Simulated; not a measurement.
# TiNaO2, a composed functional: a self-consistent calculation at fixed positions

Program: an electronic-structure code (development build), plane waves with its own PAW datasets. The cell is a known structure type with other elements put in, then strained and with its atoms displaced. It was generated, and needn't be a real material.

## Input

Lengths are in Å, energies in eV and positions fractional. Keys for the starting density, mixing and convergence are left out.

```yaml
crystal:
  lattice:
    - [1.550918, 2.645864, -0.001968]
    - [-1.548971, 2.64474, -0.004463]
    - [-1.544685, 0.87386, 6.053467]
  atoms:
    - { symbol: Ti, position: [0.023678, 0.974059, 0.998094], spin: 1.0 }
    - { symbol: Na, position: [0.502188, 0.002636, 0.499001] }
    - { symbol: O, position: [0.254037, 0.453488, 0.821831] }
    - { symbol: O, position: [0.733945, 0.544131, 0.180053] }
kpoints:
  mp_grid: { grid: [7, 7, 3], shift: [0, 0, 0] }
magnetization:
  spin_polarized: true
scf:
  occupations: { method: fermi_dirac }
hamiltonian:
  pseudopotentials: { kind: paw }
  xc:
    exchange: pbe
    correlation: pbe
    exx: [{ coeff: 0.178, omega: 0.899 }, { coeff: 0.106 }]
basis:
  ecutwfc: 420
```

## Result

- Free energy: -5124.9736 eV per cell, -1281.2434 eV per atom (its zero depends on the PAW datasets)
- Energy extrapolated to zero smearing: -5124.9724 eV per cell
- Valence electrons: 33
- k-points at the start of the run: 74
- Spin: collinear
- Total spin moment of the cell: about 1.0 μB

Electrons near each atom are the smooth valence density's integral over a sphere (radii in Å: Ti 1.40, Na 1.40, O 0.95). The spheres may overlap, only waves up to 11 Å⁻¹ are summed, and the values aren't ionic charges. The spin moments are the program's own, from other spheres that don't overlap.

| Atom | Electrons | Spin moment, μB |
|---|---|---|
| Ti 1 | 11.39 | 0.67 |
| Na 2 | 8.25 | 0.01 |
| O 3 | 5.73 | 0.01 |
| O 4 | 5.72 | 0.01 |

Long-wave Fourier components of the smooth valence density, as its integral over the cell times exp(-iG·r), in electrons:

| h k l | d, Å | Re | Im |
|---|---|---|---|
| 0 0 1 | 6.056 | 7.11 | 0.03 |
| 0 0 2 | 3.028 | 8.00 | 0.33 |
| 1 0 0 | 2.647 | -0.34 | -0.91 |
| 0 1 1 | 2.644 | -1.16 | 1.21 |
| 1 1 0 | 2.619 | -1.57 | 0.20 |
| 0 1 0 | 2.567 | 4.77 | 0.88 |
| 1 0 -1 | 2.566 | 5.03 | -1.49 |
| 1 1 1 | 2.538 | 4.72 | -0.29 |
| 1 0 1 | 2.305 | 17.9 | -0.61 |
| 0 1 2 | 2.301 | 17.5 | 1.01 |
| 1 1 -1 | 2.288 | 17.2 | 0.09 |
| 0 1 -1 | 2.156 | -4.85 | 0.88 |
| 1 0 -2 | 2.154 | -5.34 | -1.01 |
| 1 1 2 | 2.136 | -4.46 | 0.16 |

This state isn't known to be the ground state.
